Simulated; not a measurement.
# LuSn3, r2SCAN: a self-consistent calculation at fixed positions

Program: an electronic-structure code (development build), plane waves with its own PAW datasets. The cell is a known structure type with other elements put in, then strained and with its atoms displaced. It was generated, and needn't be a real material.

## Input

Lengths are in Å, energies in eV and positions fractional. Keys for the starting density, mixing and convergence are left out.

```yaml
crystal:
  lattice:
    - [4.626612, -0.007557, 0.010938]
    - [-0.007557, 4.627974, -0.001077]
    - [0.010938, -0.001077, 4.644121]
  atoms:
    - { symbol: Lu, position: [0.993416, 0.998415, 0.047522] }
    - { symbol: Sn, position: [0.026619, 0.493425, 0.488994] }
    - { symbol: Sn, position: [0.526822, 0.008498, 0.506092] }
    - { symbol: Sn, position: [0.478449, 0.529104, 0.03531] }
kpoints:
  mp_grid: { grid: [4, 4, 4], shift: [0.0, 0.0, 0.5] }
magnetization:
  spin_polarized: false
scf:
  occupations: { method: fermi_dirac }
  lower_state_search: "off"
hamiltonian:
  pseudopotentials: { kind: paw }
  xc: r2scan
basis:
  ecutwfc: 500
```

## Result

- Free energy: -32860.4292 eV per cell, -8215.1073 eV per atom (its zero depends on the PAW datasets)
- Energy extrapolated to zero smearing: -32860.3929 eV per cell
- Valence electrons: 67
- k-points at the start of the run: 32
- Spin: not polarised

Electrons near each atom are the smooth valence density's integral over a sphere (radii in Å: Lu 1.40, Sn 1.40). The spheres may overlap, only waves up to 11 Å⁻¹ are summed, and the values aren't ionic charges.

| Atom | Electrons |
|---|---|
| Lu 1 | 22.83 |
| Sn 2 | 12.29 |
| Sn 3 | 12.27 |
| Sn 4 | 12.29 |

Long-wave Fourier components of the smooth valence density, as the integral over the cell of the density times exp(-iG·r), in electrons:

| h k l | d, Å | Re | Im |
|---|---|---|---|
| 0 0 1 | 4.644 | 8.80 | -8.86 |
| 0 1 0 | 4.628 | 10.1 | 1.17 |
| 1 0 0 | 4.627 | 10.0 | -0.57 |
| 1 0 1 | 3.285 | 8.44 | -4.80 |
| 0 1 -1 | 3.279 | 8.29 | 5.06 |
| 0 1 1 | 3.277 | 9.07 | 0.08 |
| 1 -1 0 | 3.277 | 8.96 | 6.11 |
| 1 0 -1 | 3.270 | 8.79 | 3.89 |
| 1 1 0 | 3.267 | 9.39 | 3.55 |
| 1 -1 1 | 2.682 | 37.2 | -5.67 |
| 1 1 1 | 2.676 | 36.9 | -8.16 |
| 1 -1 -1 | 2.673 | 35.6 | 6.37 |
| 1 1 -1 | 2.668 | 36.5 | 4.00 |
| 0 0 2 | 2.322 | 30.0 | -10.4 |

This state isn't known to be the ground state.
